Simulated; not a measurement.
# PbSb, r2SCAN0: a self-consistent calculation at fixed positions

Program: an electronic-structure code (development build), plane waves with its own PAW datasets. The cell is a known structure type with other elements put in, at an estimated volume. It was generated, and needn't be a real material.

## Input

Lengths are in Å, energies in eV and positions fractional. Keys for the starting density, mixing and convergence are left out.

```yaml
crystal:
  lattice:
    - [3.883897, 0.0, 0.0]
    - [0.0, 3.883897, 0.0]
    - [0.0, 0.0, 3.883897]
  atoms:
    - { symbol: Pb, position: [0.0, 0.0, 0.0] }
    - { symbol: Sb, position: [0.5, 0.5, 0.5] }
kpoints:
  mp_grid: { grid: [3, 3, 3], shift: [0, 0, 0] }
magnetization:
  spin_polarized: false
scf:
  occupations: { method: fermi_dirac }
hamiltonian:
  pseudopotentials: { kind: paw }
  xc: r2scan0
basis:
  ecutwfc: 500
```

## Result

The hybrid ran on the mesh above. Its free energy and density were then corrected to a 5×5×5 mesh, by adding the change that an r2SCAN run showed between the two meshes.

- Free energy: -18417.0068 eV per cell, -9208.5034 eV per atom (its zero depends on the PAW datasets)
- Valence electrons: 29
- k-points at the start of the run: 4
- Spin: not polarised

Electrons near each atom are the smooth valence density's integral over a sphere (radii in Å: Pb 1.40, Sb 1.40). The spheres may overlap, only waves up to 11 Å⁻¹ are summed, and the values aren't ionic charges.

| Atom | Electrons |
|---|---|
| Pb 1 | 11.91 |
| Sb 2 | 12.97 |

Long-wave Fourier components of the smooth valence density, as its integral over the cell times exp(-iG·r), in electrons:

| h k l | d, Å | Re | Im |
|---|---|---|---|
| 0 0 1 | 3.884 | -1.33 | 0.00 |
| 0 1 0 | 3.884 | -1.33 | 0.00 |
| 1 0 0 | 3.884 | -1.33 | 0.00 |
| 0 1 1 | 2.746 | 14.9 | 0.00 |
| 0 1 -1 | 2.746 | 14.9 | 0.00 |
| 1 0 1 | 2.746 | 14.9 | 0.00 |
| 1 0 -1 | 2.746 | 14.9 | 0.00 |
| 1 1 0 | 2.746 | 14.9 | 0.00 |
| 1 -1 0 | 2.746 | 14.9 | 0.00 |
| 1 1 1 | 2.242 | -1.44 | 0.00 |
| 1 1 -1 | 2.242 | -1.44 | 0.00 |
| 1 -1 1 | 2.242 | -1.44 | 0.00 |
| 1 -1 -1 | 2.242 | -1.44 | 0.00 |
| 0 0 2 | 1.942 | 9.69 | 0.00 |

This state isn't known to be the ground state.
